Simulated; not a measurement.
# Fe2N4C2, LDA: a self-consistent calculation at fixed positions

Program: an electronic-structure code (development build), plane waves with its own PAW datasets. The cell is disordered. It was generated, and needn't be a real material.

## Input

Lengths are in Å, energies in eV and positions fractional. Keys for the starting density, mixing and convergence are left out.

```yaml
crystal:
  lattice:
    - [4.077588, -0.191707, -0.92808]
    - [-0.139563, 4.946716, 0.307846]
    - [0.687079, -0.322082, 4.793771]
  atoms:
    - { symbol: Fe, position: [0.30917, 0.559155, 0.328875] }
    - { symbol: Fe, position: [0.065419, 0.871544, 0.752655] }
    - { symbol: "N", position: [0.634707, 0.49887, 0.753523] }
    - { symbol: "N", position: [0.456713, 0.2098, 0.007747] }
    - { symbol: "N", position: [0.574591, 0.107568, 0.621574] }
    - { symbol: "N", position: [0.582839, 0.825499, 0.988542] }
    - { symbol: C, position: [0.949369, 0.295038, 0.983591] }
    - { symbol: C, position: [0.849215, 0.03025, 0.300511] }
kpoints:
  mp_grid: { grid: [4, 4, 4], shift: [0.5, 0.5, 0.0] }
magnetization:
  spin_polarized: false
scf:
  occupations: { method: fermi_dirac, width: 0.0112 }
  lower_state_search: "off"
hamiltonian:
  pseudopotentials: { kind: paw }
  xc: lda
basis:
  ecutwfc: 420
```

## Result

- Free energy: -10794.0733 eV per cell, -1349.2592 eV per atom (its zero depends on the PAW datasets)
- Energy extrapolated to zero smearing: -10794.0691 eV per cell
- Valence electrons: 60
- k-points at the start of the run: 32
- Spin: not polarised

Electrons near each atom are the smooth valence density's integral over a sphere (radii in Å: Fe 1.40, N 1.02, C 1.06). The spheres may overlap, only waves up to 11 Å⁻¹ are summed, and the values aren't ionic charges.

| Atom | Electrons |
|---|---|
| Fe 1 | 14.91 |
| Fe 2 | 15.08 |
| N 3 | 4.32 |
| N 4 | 4.31 |
| N 5 | 4.28 |
| N 6 | 4.35 |
| C 7 | 3.12 |
| C 8 | 3.07 |

Long-wave Fourier components of the smooth valence density, as the integral over the cell of the density times exp(-iG·r), in electrons:

| h k l | d, Å | Re | Im |
|---|---|---|---|
| 0 1 0 | 4.939 | 0.96 | 8.40 |
| 0 0 1 | 4.838 | 1.21 | 6.19 |
| 1 0 0 | 4.157 | -1.68 | -8.65 |
| 0 1 -1 | 3.484 | 8.42 | -17.4 |
| 0 1 1 | 3.429 | 0.49 | 11.6 |
| 1 -1 0 | 3.328 | 2.98 | 1.57 |
| 1 0 -1 | 3.284 | 7.01 | -4.19 |
| 1 1 0 | 3.051 | 16.4 | 13.6 |
| 1 0 1 | 3.037 | -6.85 | 13.8 |
| 1 -1 -1 | 2.812 | -22.5 | -6.61 |
| 1 -1 1 | 2.677 | 23.9 | -0.89 |
| 1 1 -1 | 2.664 | -11.3 | -10.0 |
| 1 1 1 | 2.505 | -1.78 | -3.32 |
| 0 2 0 | 2.469 | 6.54 | 1.82 |

This state isn't known to be the ground state. Spin polarisation was switched off, and a magnetic state may lie much lower.
